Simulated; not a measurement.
# Na2Ti2S4, r2SCAN +U: a self-consistent calculation at fixed positions

Program: an electronic-structure code (development build), plane waves with its own PAW datasets. The cell is a known structure type with other elements put in, at an estimated volume. It was generated, and needn't be a real material.

## Input

Lengths are in Å, energies in eV and positions fractional. Keys for the starting density, mixing and convergence are left out.

```yaml
crystal:
  lattice:
    - [3.66979635, 6.35626188, 0.0]
    - [-1.83489817, 3.17813094, 0.0]
    - [0.0, -2.11875362, 6.63270246]
  atoms:
    - { symbol: Na, position: [0.25, 0.5, 0.5], spin: 0.0 }
    - { symbol: Na, position: [0.75, 0.5, 0.5], spin: 0.0 }
    - { symbol: Ti, position: [0.0, 0.0, 0.0], spin: 1.0 }
    - { symbol: Ti, position: [0.5, 0.0, 0.0], spin: -1.0 }
    - { symbol: S, position: [0.13275, 0.2655, 0.7965], spin: 0.0 }
    - { symbol: S, position: [0.63275, 0.2655, 0.7965], spin: 0.0 }
    - { symbol: S, position: [0.36725, 0.7345, 0.2035], spin: 0.0 }
    - { symbol: S, position: [0.86725, 0.7345, 0.2035], spin: 0.0 }
kpoints:
  mp_grid: { grid: [3, 6, 3], shift: [0.5, 0.0, 0.0] }
magnetization:
  spin_polarized: true
scf:
  occupations: { method: fermi_dirac }
hamiltonian:
  pseudopotentials: { kind: paw }
  xc: r2scan
  hubbard: { projectors: atomic, sites: [{ species: Ti, l: d, u_eff: 4.72 }] }
basis:
  ecutwfc: 500
```

## Result

- Free energy: -11614.0040 eV per cell, -1451.7505 eV per atom (its zero depends on the PAW datasets)
- Energy extrapolated to zero smearing: -11614.0040 eV per cell
- Valence electrons: 66
- k-points at the start of the run: 28
- Spin: collinear
- Total spin moment of the cell: about 0.0 μB

Electrons near each atom are the smooth valence density's integral over a sphere (radii in Å: Na 1.40, Ti 1.40, S 1.32). The spheres may overlap, only waves up to 11 Å⁻¹ are summed, and the values aren't ionic charges. The spin moments are the program's own, from other spheres that don't overlap.

| Atom | Electrons | Spin moment, μB |
|---|---|---|
| Na 1 | 8.26 | 0.00 |
| Na 2 | 8.26 | 0.00 |
| Ti 3 | 10.79 | 0.90 |
| Ti 4 | 10.79 | -0.90 |
| S 5 | 5.49 | -0.01 |
| S 6 | 5.49 | 0.01 |
| S 7 | 5.49 | 0.01 |
| S 8 | 5.49 | -0.01 |

Long-wave Fourier components of the smooth valence density, as its integral over the cell times exp(-iG·r), in electrons:

| h k l | d, Å | Re | Im |
|---|---|---|---|
| 0 0 1 | 6.633 | 10.5 | 0.00 |
| 0 0 2 | 3.316 | 18.7 | 0.00 |
| 2 0 0 | 3.138 | 0.36 | 0.00 |
| 0 1 0 | 3.138 | 0.34 | 0.00 |
| 2 1 -1 | 3.138 | 0.22 | 0.00 |
| 2 0 -1 | 3.027 | 17.2 | 0.00 |
| 0 1 -1 | 3.027 | 17.2 | 0.00 |
| 2 1 0 | 3.027 | 17.1 | 0.00 |
| 2 0 1 | 2.678 | 33.9 | 0.00 |
| 0 1 1 | 2.678 | 33.8 | 0.00 |
| 2 1 -2 | 2.678 | 33.6 | 0.00 |
| 2 0 -2 | 2.483 | -3.32 | 0.00 |
| 0 1 -2 | 2.483 | -3.31 | 0.00 |
| 2 1 1 | 2.483 | -3.49 | 0.00 |

This state isn't known to be the ground state.
